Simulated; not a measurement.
# Fe4Si2O8, PBE +U: a self-consistent calculation at fixed positions

Program: an electronic-structure code (development build), plane waves with its own PAW datasets. The cell is a known structure type with other elements put in, at an estimated volume. It was generated, and needn't be a real material.

## Input

Lengths are in Å, energies in eV and positions fractional. Keys for the starting density, mixing and convergence are left out.

```yaml
crystal:
  lattice:
    - [0.0, 4.10057464, 4.10057464]
    - [4.10057464, 0.0, 4.10057464]
    - [4.10057464, 4.10057464, 0.0]
  atoms:
    - { symbol: Fe, position: [0.625, 0.625, 0.625] }
    - { symbol: Fe, position: [0.125, 0.625, 0.625] }
    - { symbol: Fe, position: [0.625, 0.625, 0.125] }
    - { symbol: Fe, position: [0.625, 0.125, 0.625] }
    - { symbol: Si, position: [0.0, 0.0, 0.0] }
    - { symbol: Si, position: [0.25, 0.25, 0.25] }
    - { symbol: O, position: [0.3675, 0.3675, 0.3675] }
    - { symbol: O, position: [0.3525, 0.8825, 0.8825] }
    - { symbol: O, position: [0.3675, 0.3675, 0.8975] }
    - { symbol: O, position: [0.8825, 0.3525, 0.8825] }
    - { symbol: O, position: [0.8975, 0.3675, 0.3675] }
    - { symbol: O, position: [0.8825, 0.8825, 0.8825] }
    - { symbol: O, position: [0.3675, 0.8975, 0.3675] }
    - { symbol: O, position: [0.8825, 0.8825, 0.3525] }
kpoints:
  mp_grid: { grid: [4, 4, 4], shift: [0.0, 0.0, 0.0] }
magnetization:
  spin_polarized: true
scf:
  occupations: { method: cold, width: 0.2777 }
hamiltonian:
  pseudopotentials: { kind: paw }
  xc: pbe
  hubbard:
    projectors: all-electron-ortho-atomic
    sites: [{ species: Fe, l: d, u_eff: 2.11 }]
basis:
  ecutwfc: 420
```

## Result

- Free energy: -23733.8141 eV per cell, -1695.2724 eV per atom (its zero depends on the PAW datasets)
- Energy extrapolated to zero smearing: -23733.8141 eV per cell
- Valence electrons: 120
- k-points at the start of the run: 36 (the crystal's symmetry wasn't imposed)
- Spin: collinear
- Total spin moment of the cell: about 8.0 μB

Electrons near each atom are the smooth valence density's integral over a sphere (radii in Å: Fe 1.40, Si 1.40, O 0.95). The spheres may overlap, only waves up to 11 Å⁻¹ are summed, and the values aren't ionic charges. The spin moments are the program's own, from other spheres that don't overlap.

| Atom | Electrons | Spin moment, μB |
|---|---|---|
| Fe 1 | 15.58 | -3.37 |
| Fe 2 | 15.58 | 3.40 |
| Fe 3 | 15.58 | 3.40 |
| Fe 4 | 15.58 | 3.40 |
| Si 5 | 6.55 | 0.01 |
| Si 6 | 6.55 | 0.01 |
| O 7 | 5.84 | 0.11 |
| O 8 | 5.84 | 0.04 |
| O 9 | 5.84 | 0.04 |
| O 10 | 5.84 | 0.04 |
| O 11 | 5.84 | 0.04 |
| O 12 | 5.84 | 0.11 |
| O 13 | 5.84 | 0.04 |
| O 14 | 5.84 | 0.04 |

Long-wave Fourier components of the smooth valence density, as its integral over the cell times exp(-iG·r), in electrons:

| h k l | d, Å | Re | Im |
|---|---|---|---|
| 0 0 1 | 4.735 | -14.9 | 14.9 |
| 0 1 0 | 4.735 | -14.9 | 14.9 |
| 1 0 0 | 4.735 | -14.9 | 14.9 |
| 1 1 1 | 4.735 | -14.9 | -14.9 |
| 0 1 1 | 4.101 | 0.00 | 0.04 |
| 1 0 1 | 4.101 | 0.00 | 0.04 |
| 1 1 0 | 4.101 | 0.00 | 0.04 |
| 0 1 -1 | 2.900 | 2.07 | 0.00 |
| 1 0 -1 | 2.900 | 2.07 | 0.00 |
| 1 1 2 | 2.900 | 2.03 | 0.00 |
| 1 2 1 | 2.900 | 2.03 | 0.00 |
| 1 -1 0 | 2.900 | 2.07 | 0.00 |
| 2 1 1 | 2.900 | 2.03 | 0.00 |
| 0 1 2 | 2.473 | 15.2 | 15.2 |

This state isn't known to be the ground state.
